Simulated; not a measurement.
# O2Cl2Ti2, PBE with spin-orbit coupling: a self-consistent calculation at fixed positions

Program: an electronic-structure code (development build), plane waves with its own PAW datasets. The cell matches entry 1534961 of the Crystallography Open Database, at 0.989 times its volume per atom.

## Input

Lengths are in Å, energies in eV and positions fractional. Keys for the starting density, mixing and convergence are left out.

```yaml
crystal:
  lattice:
    - [3.77248608, 0.0, 0.0]
    - [0.0, 3.34900309, 0.0]
    - [0.0, 0.0, 8.0162838]
  atoms:
    - { symbol: O, position: [0.75, 0.75, 0.9446] }
    - { symbol: O, position: [0.25, 0.25, 0.0554] }
    - { symbol: Cl, position: [0.25, 0.25, 0.66804] }
    - { symbol: Cl, position: [0.75, 0.75, 0.33196] }
    - { symbol: Ti, position: [0.25, 0.75, 0.88068], spin: 1, spin_axis: [0.0, 0.0, 1.0] }
    - { symbol: Ti, position: [0.75, 0.25, 0.11932], spin: 1, spin_axis: [0.0, 0.0, 1.0] }
kpoints:
  mp_grid: { grid: [5, 5, 3], shift: [0.0, 0.5, 0.0] }
magnetization:
  noncollinear: true
  spin_orbit: true
scf:
  occupations: { method: fermi_dirac }
hamiltonian:
  pseudopotentials: { kind: paw_fr }
  xc: pbe
basis:
  ecutwfc: 420
```

## Result

- Free energy: -8302.1543 eV per cell, -1383.6924 eV per atom (its zero depends on the PAW datasets)
- Energy extrapolated to zero smearing: -8302.0868 eV per cell
- Valence electrons: 50
- k-points at the start of the run: 18
- Spin: spinor wavefunctions
- Total spin moment of the cell: about (0.0, 0.0, 2.0) μB

Electrons near each atom are the smooth valence density's integral over a sphere (radii in Å: O 0.95, Cl 1.28, Ti 1.40). The spheres may overlap, only waves up to 11 Å⁻¹ are summed, and the values aren't ionic charges. The spin moments are the program's own, under a smooth weight round each atom that overlaps its neighbours', so an atom can show some of a neighbour's spin and they needn't add up to the total.

| Atom | Electrons | Spin moment (x, y, z), μB |
|---|---|---|
| O 1 | 5.77 | 0.00, 0.00, 0.14 |
| O 2 | 5.77 | 0.00, 0.00, 0.14 |
| Cl 3 | 6.28 | 0.00, 0.00, 0.03 |
| Cl 4 | 6.28 | 0.00, 0.00, 0.03 |
| Ti 5 | 11.38 | 0.00, 0.00, 0.76 |
| Ti 6 | 11.38 | 0.00, 0.00, 0.76 |

Long-wave Fourier components of the smooth valence density, as its integral over the cell times exp(-iG·r), in electrons:

| h k l | d, Å | Re | Im |
|---|---|---|---|
| 0 0 1 | 8.016 | 20.6 | 0.00 |
| 0 0 2 | 4.008 | 4.19 | 0.00 |
| 1 0 1 | 3.413 | 14.7 | 0.00 |
| 1 0 -1 | 3.413 | -14.7 | 0.00 |
| 0 1 1 | 3.090 | -6.75 | 0.00 |
| 0 1 -1 | 3.090 | 6.75 | 0.00 |
| 1 0 2 | 2.747 | 2.91 | 0.00 |
| 1 0 -2 | 2.747 | -2.91 | 0.00 |
| 0 0 3 | 2.672 | 1.75 | 0.00 |
| 0 1 2 | 2.570 | -22.5 | 0.00 |
| 0 1 -2 | 2.570 | 22.5 | 0.00 |
| 1 1 0 | 2.505 | -0.54 | 0.00 |
| 1 -1 0 | 2.505 | 0.54 | 0.00 |
| 1 1 1 | 2.390 | 3.88 | 0.00 |

This state isn't known to be the ground state.
